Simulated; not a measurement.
# NaTiSe2N8, r2SCAN: a self-consistent calculation at fixed positions

Program: an electronic-structure code (development build), plane waves with its own PAW datasets. The cell is a known structure type with other elements put in, at an estimated volume. It was generated, and needn't be a real material.

## Input

Lengths are in Å, energies in eV and positions fractional. Keys for the starting density, mixing and convergence are left out.

```yaml
crystal:
  lattice:
    - [4.20080514, 2.76872408, 0.0]
    - [4.20080514, -2.76872408, 0.0]
    - [0.3118428, 0.0, -7.31809797]
  atoms:
    - { symbol: Na, position: [0.0, 0.0, 0.5] }
    - { symbol: Ti, position: [0.0, 0.0, 0.0] }
    - { symbol: Se, position: [0.3652, 0.3652, 0.77589] }
    - { symbol: Se, position: [0.6348, 0.6348, 0.22411] }
    - { symbol: "N", position: [0.2362, 0.2362, 0.9565] }
    - { symbol: "N", position: [0.7638, 0.7638, 0.0435] }
    - { symbol: "N", position: [0.2862, 0.2862, 0.5754] }
    - { symbol: "N", position: [0.7138, 0.7138, 0.4246] }
    - { symbol: "N", position: [0.7285, 0.2359, 0.7952] }
    - { symbol: "N", position: [0.7641, 0.2715, 0.2048] }
    - { symbol: "N", position: [0.2715, 0.7641, 0.2048] }
    - { symbol: "N", position: [0.2359, 0.7285, 0.7952] }
kpoints:
  mp_grid: { grid: [4, 4, 3], shift: [0.0, 0.0, 0.0] }
magnetization:
  spin_polarized: false
scf:
  occupations: { method: fermi_dirac }
  lower_state_search: "off"
hamiltonian:
  pseudopotentials: { kind: paw }
  xc: r2scan
basis:
  ecutwfc: 500
```

## Result

- Free energy: -18009.8005 eV per cell, -1500.8167 eV per atom (its zero depends on the PAW datasets)
- Energy extrapolated to zero smearing: -18009.6037 eV per cell
- Valence electrons: 93
- k-points at the start of the run: 17
- Spin: not polarised

Electrons near each atom are the smooth valence density's integral over a sphere (radii in Å: Na 1.40, Ti 1.40, Se 1.40, N 1.02). The spheres may overlap, only waves up to 11 Å⁻¹ are summed, and the values aren't ionic charges.

| Atom | Electrons |
|---|---|
| Na 1 | 8.27 |
| Ti 2 | 11.49 |
| Se 3 | 17.76 |
| Se 4 | 17.76 |
| N 5 | 4.93 |
| N 6 | 4.93 |
| N 7 | 4.81 |
| N 8 | 4.81 |
| N 9 | 4.90 |
| N 10 | 4.90 |
| N 11 | 4.90 |
| N 12 | 4.90 |

Long-wave Fourier components of the smooth valence density, as its integral over the cell times exp(-iG·r), in electrons:

| h k l | d, Å | Re | Im |
|---|---|---|---|
| 0 0 1 | 7.318 | 13.0 | 0.00 |
| 0 1 0 | 4.622 | -1.86 | 0.00 |
| 1 0 0 | 4.622 | -1.86 | 0.00 |
| 1 1 0 | 4.197 | 13.8 | 0.00 |
| 0 1 1 | 3.950 | 24.5 | 0.00 |
| 1 0 1 | 3.950 | 24.5 | 0.00 |
| 0 1 -1 | 3.867 | -22.8 | 0.00 |
| 1 0 -1 | 3.867 | -22.8 | 0.00 |
| 1 1 1 | 3.709 | -23.9 | 0.00 |
| 0 0 2 | 3.659 | -8.91 | 0.00 |
| 1 1 -1 | 3.576 | 30.6 | 0.00 |
| 0 1 2 | 2.902 | 29.7 | 0.00 |
| 1 0 2 | 2.902 | 29.7 | 0.00 |
| 0 1 -2 | 2.837 | 22.9 | 0.00 |

This state isn't known to be the ground state.
